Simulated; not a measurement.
# B2La5N6, a composed functional: a self-consistent calculation at fixed positions

Program: an electronic-structure code (development build), plane waves with its own PAW datasets. The cell is strained, with displaced atoms. It was generated, and needn't be a real material.

## Input

Lengths are in Å, energies in eV and positions fractional. Keys for the starting density, mixing and convergence are left out.

```yaml
crystal:
  lattice:
    - [0.048858, 3.69617, -0.033233]
    - [6.374505, -1.764598, 0.182668]
    - [2.321916, 0.112113, -8.715774]
  atoms:
    - { symbol: B, position: [0.957696, 0.885124, 0.581023] }
    - { symbol: B, position: [0.067734, 0.11378, 0.415013] }
    - { symbol: La, position: [0.370409, 0.752589, 0.376016] }
    - { symbol: La, position: [0.580644, 0.23396, 0.614387] }
    - { symbol: La, position: [0.303774, 0.628378, 0.811711] }
    - { symbol: La, position: [0.70607, 0.377252, 0.178688] }
    - { symbol: "N", position: [0.031478, 0.050578, 0.270396] }
    - { symbol: "N", position: [0.938477, 0.936421, 0.749414] }
    - { symbol: "N", position: [0.309698, 0.698068, 0.068002] }
    - { symbol: "N", position: [0.627999, 0.302726, 0.922851] }
    - { symbol: La, position: [0.972044, 0.00334, 0.016897] }
    - { symbol: "N", position: [0.179438, 0.340669, 0.400797] }
    - { symbol: "N", position: [0.856271, 0.660185, 0.588531] }
kpoints:
  mp_grid: { grid: [5, 3, 2], shift: [0.0, 0.5, 0.0] }
magnetization:
  spin_polarized: false
scf:
  occupations: { method: fermi_dirac, width: 0.0602 }
  lower_state_search: "off"
hamiltonian:
  pseudopotentials: { kind: paw }
  xc:
    exchange: { pbe: { weight: 1.0, kappa: 0.667, mu: 0.2645 } }
    correlation: lda
basis:
  ecutwfc: 420
```

## Result

- Free energy: -34463.5238 eV per cell, -2651.0403 eV per atom (its zero depends on the PAW datasets)
- Energy extrapolated to zero smearing: -34463.5156 eV per cell
- Valence electrons: 91
- k-points at the start of the run: 16
- Spin: not polarised

Electrons near each atom are the smooth valence density's integral over a sphere (radii in Å: B 1.15, La 1.40, N 1.02). The spheres may overlap, only waves up to 11 Å⁻¹ are summed, and the values aren't ionic charges.

| Atom | Electrons |
|---|---|
| B 1 | 3.81 |
| B 2 | 4.20 |
| La 3 | 8.29 |
| La 4 | 8.26 |
| La 5 | 8.28 |
| La 6 | 8.29 |
| N 7 | 5.12 |
| N 8 | 4.93 |
| N 9 | 4.77 |
| N 10 | 4.75 |
| La 11 | 8.32 |
| N 12 | 5.12 |
| N 13 | 5.11 |

Long-wave Fourier components of the smooth valence density, as its integral over the cell times exp(-iG·r), in electrons:

| h k l | d, Å | Re | Im |
|---|---|---|---|
| 0 0 1 | 8.772 | -1.29 | -1.20 |
| 0 1 0 | 6.225 | 2.04 | 0.49 |
| 0 1 1 | 5.744 | -4.40 | -0.42 |
| 0 1 -1 | 4.598 | 4.77 | 0.37 |
| 0 0 2 | 4.386 | 1.02 | -0.16 |
| 0 1 2 | 4.056 | -0.91 | -1.40 |
| 1 0 0 | 3.562 | 4.57 | -1.15 |
| 1 -1 0 | 3.522 | 3.08 | -0.90 |
| 1 0 1 | 3.403 | -5.75 | -0.19 |
| 1 -1 -1 | 3.323 | -7.36 | 1.11 |
| 0 1 -2 | 3.248 | 0.58 | -0.24 |
| 1 -1 1 | 3.216 | 2.11 | 1.23 |
| 1 0 -1 | 3.207 | 3.57 | 3.26 |
| 0 2 1 | 3.175 | 11.7 | -0.02 |

This state isn't known to be the ground state.
